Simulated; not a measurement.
# TbCo2Si2, PBE +U: a self-consistent calculation at fixed positions

Program: an electronic-structure code (development build), plane waves with its own PAW datasets. The cell is a known structure type with other elements put in, at an estimated volume. It was generated, and needn't be a real material.

## Input

Lengths are in Å, energies in eV and positions fractional. Keys for the starting density, mixing and convergence are left out.

```yaml
crystal:
  lattice:
    - [0.0, 3.94378253, 0.0]
    - [3.94378253, 0.0, 0.0]
    - [1.97189127, 1.97189127, -4.86856478]
  atoms:
    - { symbol: Tb, position: [0.0, 0.0, 0.0], spin: 6.0 }
    - { symbol: Co, position: [0.75, 0.25, 0.5], spin: -3.0 }
    - { symbol: Co, position: [0.25, 0.75, 0.5], spin: 3.0 }
    - { symbol: Si, position: [0.38, 0.38, 0.24] }
    - { symbol: Si, position: [0.62, 0.62, 0.76] }
kpoints:
  mp_grid: { grid: [5, 5, 4], shift: [0.5, 0.5, 0.0] }
magnetization:
  spin_polarized: true
scf:
  occupations: { method: gaussian, width: 0.0128 }
hamiltonian:
  pseudopotentials: { kind: paw }
  xc: pbe
  hubbard:
    projectors: atomic
    sites:
      - { species: Co, l: d, u_eff: 3.73 }
      - { species: Tb, l: f, u_eff: 4.25 }
basis:
  ecutwfc: 420
```

## Result

- Free energy: -21466.6730 eV per cell, -4293.3346 eV per atom (its zero depends on the PAW datasets)
- Energy extrapolated to zero smearing: -21466.6729 eV per cell
- Valence electrons: 61
- k-points at the start of the run: 51 (the crystal's symmetry wasn't imposed)
- Spin: collinear
- Total spin moment of the cell: about 6.1 μB

Electrons near each atom are the smooth valence density's integral over a sphere (radii in Å: Tb 1.40, Co 1.39, Si 1.40). The spheres may overlap, only waves up to 11 Å⁻¹ are summed, and the values aren't ionic charges. The spin moments are the program's own, from other spheres that don't overlap.

| Atom | Electrons | Spin moment, μB |
|---|---|---|
| Tb 1 | 16.79 | 6.09 |
| Co 2 | 16.90 | -1.35 |
| Co 3 | 16.93 | 1.20 |
| Si 4 | 3.78 | 0.00 |
| Si 5 | 3.78 | 0.00 |

Long-wave Fourier components of the smooth valence density, as its integral over the cell times exp(-iG·r), in electrons:

| h k l | d, Å | Re | Im |
|---|---|---|---|
| 0 0 1 | 4.869 | -14.5 | 0.00 |
| 0 1 1 | 3.655 | 10.7 | -0.03 |
| 1 0 1 | 3.655 | 10.7 | 0.03 |
| 0 1 0 | 3.655 | 10.7 | 0.03 |
| 1 0 0 | 3.655 | 10.7 | -0.03 |
| 1 1 1 | 2.789 | -11.8 | 0.00 |
| 1 -1 0 | 2.789 | -11.8 | 0.00 |
| 0 1 2 | 2.506 | 10.5 | -0.01 |
| 1 0 2 | 2.506 | 10.5 | 0.01 |
| 0 1 -1 | 2.506 | 10.5 | 0.01 |
| 1 0 -1 | 2.506 | 10.5 | -0.01 |
| 0 0 2 | 2.434 | 30.7 | 0.00 |
| 1 1 2 | 2.420 | 31.6 | 0.00 |
| 1 -1 1 | 2.420 | 31.7 | 0.00 |

This state isn't known to be the ground state. An open f shell has many self-consistent states, and a run often ends in a higher one.
